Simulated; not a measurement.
# Hg2Tm6Ni, a composed functional: a self-consistent calculation at fixed positions

Program: an electronic-structure code (development build), plane waves with its own PAW datasets. The cell is a known structure type with other elements put in, then strained and with its atoms displaced. It was generated, and needn't be a real material.

## Input

Lengths are in Å, energies in eV and positions fractional. Keys for the starting density, mixing and convergence are left out.

```yaml
crystal:
  lattice:
    - [8.147177, 0.005417, 0.014795]
    - [-4.068897, 7.047304, 0.014869]
    - [0.007611, 0.013227, 4.294751]
  atoms:
    - { symbol: Hg, position: [0.377192, 0.692373, 0.024117] }
    - { symbol: Hg, position: [0.639137, 0.31818, 0.00601] }
    - { symbol: Tm, position: [0.228487, 0.984834, 0.006497] }
    - { symbol: Tm, position: [0.766577, 0.758084, 0.964382] }
    - { symbol: Tm, position: [0.012673, 0.255772, 0.984863] }
    - { symbol: Tm, position: [0.579462, 0.970519, 0.53528] }
    - { symbol: Tm, position: [0.386665, 0.388405, 0.50701] }
    - { symbol: Tm, position: [0.00306, 0.599602, 0.503281] }
    - { symbol: Ni, position: [0.009176, 0.006528, 0.498608] }
kpoints:
  mp_grid: { grid: [3, 3, 4], shift: [0.0, 0.0, 0.0] }
magnetization:
  spin_polarized: false
scf:
  occupations: { method: fermi_dirac }
  lower_state_search: "off"
hamiltonian:
  pseudopotentials: { kind: paw }
  xc: { exchange: b88, correlation: vwn5 }
basis:
  ecutwfc: 420
```

## Result

- Free energy: -111938.8027 eV per cell, -12437.6447 eV per atom (its zero depends on the PAW datasets)
- Energy extrapolated to zero smearing: -111937.7707 eV per cell
- Valence electrons: 196
- k-points at the start of the run: 19
- Spin: not polarised

Electrons near each atom are the smooth valence density's integral over a sphere (radii in Å: Hg 1.40, Tm 1.40, Ni 1.38). The spheres may overlap, only waves up to 11 Å⁻¹ are summed, and the values aren't ionic charges.

| Atom | Electrons |
|---|---|
| Hg 1 | 18.79 |
| Hg 2 | 18.71 |
| Tm 3 | 20.98 |
| Tm 4 | 20.98 |
| Tm 5 | 20.92 |
| Tm 6 | 20.90 |
| Tm 7 | 20.91 |
| Tm 8 | 20.88 |
| Ni 9 | 17.57 |

Long-wave Fourier components of the smooth valence density, as its integral over the cell times exp(-iG·r), in electrons:

| h k l | d, Å | Re | Im |
|---|---|---|---|
| 1 0 0 | 7.058 | 4.95 | -5.42 |
| 1 -1 0 | 7.050 | 12.2 | 0.40 |
| 0 1 0 | 7.050 | 11.9 | 4.41 |
| 0 0 1 | 4.295 | 15.6 | 7.35 |
| 2 -1 0 | 4.074 | 9.65 | -9.38 |
| 1 1 0 | 4.073 | -0.99 | -2.38 |
| 1 -2 0 | 4.069 | 7.06 | 7.31 |
| 1 0 1 | 3.679 | -9.18 | 4.02 |
| 0 1 1 | 3.678 | 1.35 | 3.24 |
| 1 -1 -1 | 3.668 | 4.61 | -4.10 |
| 1 -1 1 | 3.668 | -1.18 | 0.71 |
| 1 0 -1 | 3.659 | 4.61 | 3.67 |
| 0 1 -1 | 3.658 | 3.40 | -3.18 |
| 2 0 0 | 3.529 | 25.1 | -3.37 |

This state isn't known to be the ground state.
